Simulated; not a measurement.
# O4Ag2K2, r2SCAN: a self-consistent calculation at fixed positions

Program: an electronic-structure code (development build), plane waves with its own PAW datasets. The cell is a known structure type with other elements put in, at an estimated volume. It was generated, and needn't be a real material.

## Input

Lengths are in Å, energies in eV and positions fractional. Keys for the starting density, mixing and convergence are left out.

```yaml
crystal:
  lattice:
    - [3.713292, 3.747455, 0.0]
    - [3.713292, -3.747455, 0.0]
    - [3.242473, 0.0, -4.647973]
  atoms:
    - { symbol: O, position: [0.538, 0.906, 0.726] }
    - { symbol: O, position: [0.094, 0.462, 0.774] }
    - { symbol: O, position: [0.462, 0.094, 0.274] }
    - { symbol: O, position: [0.906, 0.538, 0.226] }
    - { symbol: Ag, position: [0.1447, 0.8553, 0.75] }
    - { symbol: Ag, position: [0.8553, 0.1447, 0.25] }
    - { symbol: K, position: [0.6166, 0.3834, 0.75] }
    - { symbol: K, position: [0.3834, 0.6166, 0.25] }
kpoints:
  mp_grid: { grid: [4, 4, 4], shift: [0.5, 0.5, 0.5] }
magnetization:
  spin_polarized: false
scf:
  occupations: { method: fermi_dirac }
  lower_state_search: "off"
hamiltonian:
  pseudopotentials: { kind: paw }
  xc: r2scan
basis:
  ecutwfc: 500
```

## Result

- Free energy: -20558.6798 eV per cell, -2569.8350 eV per atom (its zero depends on the PAW datasets)
- Energy extrapolated to zero smearing: -20558.5464 eV per cell
- Valence electrons: 80
- k-points at the start of the run: 20
- Spin: not polarised

Electrons near each atom are the smooth valence density's integral over a sphere (radii in Å: O 0.95, Ag 1.40, K 1.40). The spheres may overlap, only waves up to 11 Å⁻¹ are summed, and the values aren't ionic charges.

| Atom | Electrons |
|---|---|
| O 1 | 5.51 |
| O 2 | 5.51 |
| O 3 | 5.51 |
| O 4 | 5.51 |
| Ag 5 | 18.07 |
| Ag 6 | 18.07 |
| K 7 | 7.96 |
| K 8 | 7.96 |

Long-wave Fourier components of the smooth valence density, as the integral over the cell of the density times exp(-iG·r), in electrons:

| h k l | d, Å | Re | Im |
|---|---|---|---|
| 0 1 0 | 4.727 | 7.51 | 0.00 |
| 1 0 0 | 4.727 | 7.51 | 0.00 |
| 0 1 1 | 4.444 | -21.6 | 0.00 |
| 1 0 1 | 4.444 | 21.6 | 0.00 |
| 1 -1 0 | 3.748 | -19.3 | 0.00 |
| 1 1 0 | 3.046 | 18.6 | 0.00 |
| 1 -1 1 | 2.917 | 20.8 | 0.00 |
| 1 -1 -1 | 2.917 | -20.8 | 0.00 |
| 1 1 2 | 2.760 | -19.5 | 0.00 |
| 0 1 -1 | 2.758 | 12.7 | 0.00 |
| 1 0 -1 | 2.758 | -12.7 | 0.00 |
| 0 2 1 | 2.631 | -41.2 | 0.00 |
| 2 0 1 | 2.631 | 41.2 | 0.00 |
| 0 1 2 | 2.590 | -4.22 | 0.00 |

This state isn't known to be the ground state.
